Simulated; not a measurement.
# Mn2CrBr4, B3LYP5: a self-consistent calculation at fixed positions

Program: an electronic-structure code (development build), plane waves with its own PAW datasets. The cell is a known structure type with other elements put in, at an estimated volume. It was generated, and needn't be a real material.

## Input

Lengths are in Å, energies in eV and positions fractional. Keys for the starting density, mixing and convergence are left out.

```yaml
crystal:
  lattice:
    - [0.0, 4.710955, 0.0]
    - [4.710955, 0.0, 0.0]
    - [2.355477, 2.355477, -7.223555]
  atoms:
    - { symbol: Mn, position: [0.362, 0.362, 0.276] }
    - { symbol: Mn, position: [0.638, 0.638, 0.724] }
    - { symbol: Cr, position: [0.0, 0.0, 0.0] }
    - { symbol: Br, position: [0.6544, 0.1544, 0.6912] }
    - { symbol: Br, position: [0.1544, 0.6544, 0.6912] }
    - { symbol: Br, position: [0.3456, 0.8456, 0.3088] }
    - { symbol: Br, position: [0.8456, 0.3456, 0.3088] }
kpoints:
  mp_grid: { grid: [2, 2, 2], shift: [0, 0, 0] }
magnetization:
  spin_polarized: false
scf:
  occupations: { method: fermi_dirac, width: 0.0412 }
hamiltonian:
  pseudopotentials: { kind: paw }
  xc: b3lyp5
basis:
  ecutwfc: 420
```

## Result

The hybrid ran on the mesh above. Its free energy and density were then corrected to a 4×4×3 mesh, by adding the change that a BLYP run showed between the two meshes.

- Free energy: -22334.6996 eV per cell, -3190.6714 eV per atom (its zero depends on the PAW datasets)
- Valence electrons: 72
- k-points at the start of the run: 4
- Spin: not polarised

Electrons near each atom are the smooth valence density's integral over a sphere (radii in Å: Mn 1.40, Cr 1.40, Br 1.40). The spheres may overlap, only waves up to 11 Å⁻¹ are summed, and the values aren't ionic charges.

| Atom | Electrons |
|---|---|
| Mn 1 | 14.59 |
| Mn 2 | 14.59 |
| Cr 3 | 12.44 |
| Br 4 | 6.28 |
| Br 5 | 6.28 |
| Br 6 | 6.28 |
| Br 7 | 6.28 |

Long-wave Fourier components of the smooth valence density, as its integral over the cell times exp(-iG·r), in electrons:

| h k l | d, Å | Re | Im |
|---|---|---|---|
| 0 0 1 | 7.224 | -0.44 | 0.00 |
| 0 1 0 | 4.479 | -4.97 | 0.00 |
| 0 1 1 | 4.479 | -4.97 | 0.00 |
| 1 0 0 | 4.479 | -4.97 | 0.00 |
| 1 0 1 | 4.479 | -4.97 | 0.00 |
| 0 0 2 | 3.612 | -22.8 | 0.00 |
| 0 1 2 | 3.368 | 28.9 | 0.00 |
| 0 1 -1 | 3.368 | 28.9 | 0.00 |
| 1 0 2 | 3.368 | 28.9 | 0.00 |
| 1 0 -1 | 3.368 | 28.9 | 0.00 |
| 1 1 1 | 3.331 | 18.5 | 0.00 |
| 1 -1 0 | 3.331 | 18.5 | 0.00 |
| 1 1 0 | 3.025 | 10.0 | 0.00 |
| 1 1 2 | 3.025 | 10.0 | 0.00 |

This state isn't known to be the ground state.
